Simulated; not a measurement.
# ZrRu2Sn2, a composed functional: a self-consistent calculation at fixed positions

Program: an electronic-structure code (development build), plane waves with its own PAW datasets. The cell is a known structure type with other elements put in, at an estimated volume. It was generated, and needn't be a real material.

## Input

Lengths are in Å, energies in eV and positions fractional. Keys for the starting density, mixing and convergence are left out.

```yaml
crystal:
  lattice:
    - [0.0, 4.25453063, 0.0]
    - [4.25453063, 0.0, 0.0]
    - [2.12726532, 2.12726532, -4.99591115]
  atoms:
    - { symbol: Zr, position: [0.0, 0.0, 0.0] }
    - { symbol: Ru, position: [0.75, 0.25, 0.5] }
    - { symbol: Ru, position: [0.25, 0.75, 0.5] }
    - { symbol: Sn, position: [0.366, 0.366, 0.268] }
    - { symbol: Sn, position: [0.634, 0.634, 0.732] }
kpoints:
  mp_grid: { grid: [5, 5, 4], shift: [0.5, 0.5, 0.0] }
magnetization:
  spin_polarized: false
scf:
  occupations: { method: fermi_dirac }
  lower_state_search: "off"
hamiltonian:
  pseudopotentials: { kind: paw }
  xc:
    exchange: { pbe: { weight: 1.0, kappa: 0.924, mu: 0.2446 } }
    correlation: { pbe: { weight: 1.0, beta: 0.0823 } }
basis:
  ecutwfc: 420
```

## Result

- Free energy: -28067.0747 eV per cell, -5613.4149 eV per atom (its zero depends on the PAW datasets)
- Energy extrapolated to zero smearing: -28067.0297 eV per cell
- Valence electrons: 72
- k-points at the start of the run: 33
- Spin: not polarised

Electrons near each atom are the smooth valence density's integral over a sphere (radii in Å: Zr 1.40, Ru 1.40, Sn 1.40). The spheres may overlap, only waves up to 11 Å⁻¹ are summed, and the values aren't ionic charges.

| Atom | Electrons |
|---|---|
| Zr 1 | 9.74 |
| Ru 2 | 15.64 |
| Ru 3 | 15.64 |
| Sn 4 | 13.02 |
| Sn 5 | 13.02 |

Long-wave Fourier components of the smooth valence density, as its integral over the cell times exp(-iG·r), in electrons:

| h k l | d, Å | Re | Im |
|---|---|---|---|
| 0 0 1 | 4.996 | -20.1 | 0.00 |
| 0 1 0 | 3.914 | -5.62 | 0.00 |
| 0 1 1 | 3.914 | -5.62 | 0.00 |
| 1 0 0 | 3.914 | -5.62 | 0.00 |
| 1 0 1 | 3.914 | -5.62 | 0.00 |
| 1 -1 0 | 3.008 | 2.67 | 0.00 |
| 1 1 1 | 3.008 | 2.67 | 0.00 |
| 0 1 2 | 2.623 | 16.6 | 0.00 |
| 0 1 -1 | 2.623 | 16.6 | 0.00 |
| 1 0 2 | 2.623 | 16.6 | 0.00 |
| 1 0 -1 | 2.623 | 16.6 | 0.00 |
| 1 1 0 | 2.577 | 19.7 | 0.00 |
| 1 1 2 | 2.577 | 19.7 | 0.00 |
| 1 -1 1 | 2.577 | 19.7 | 0.00 |

This state isn't known to be the ground state.
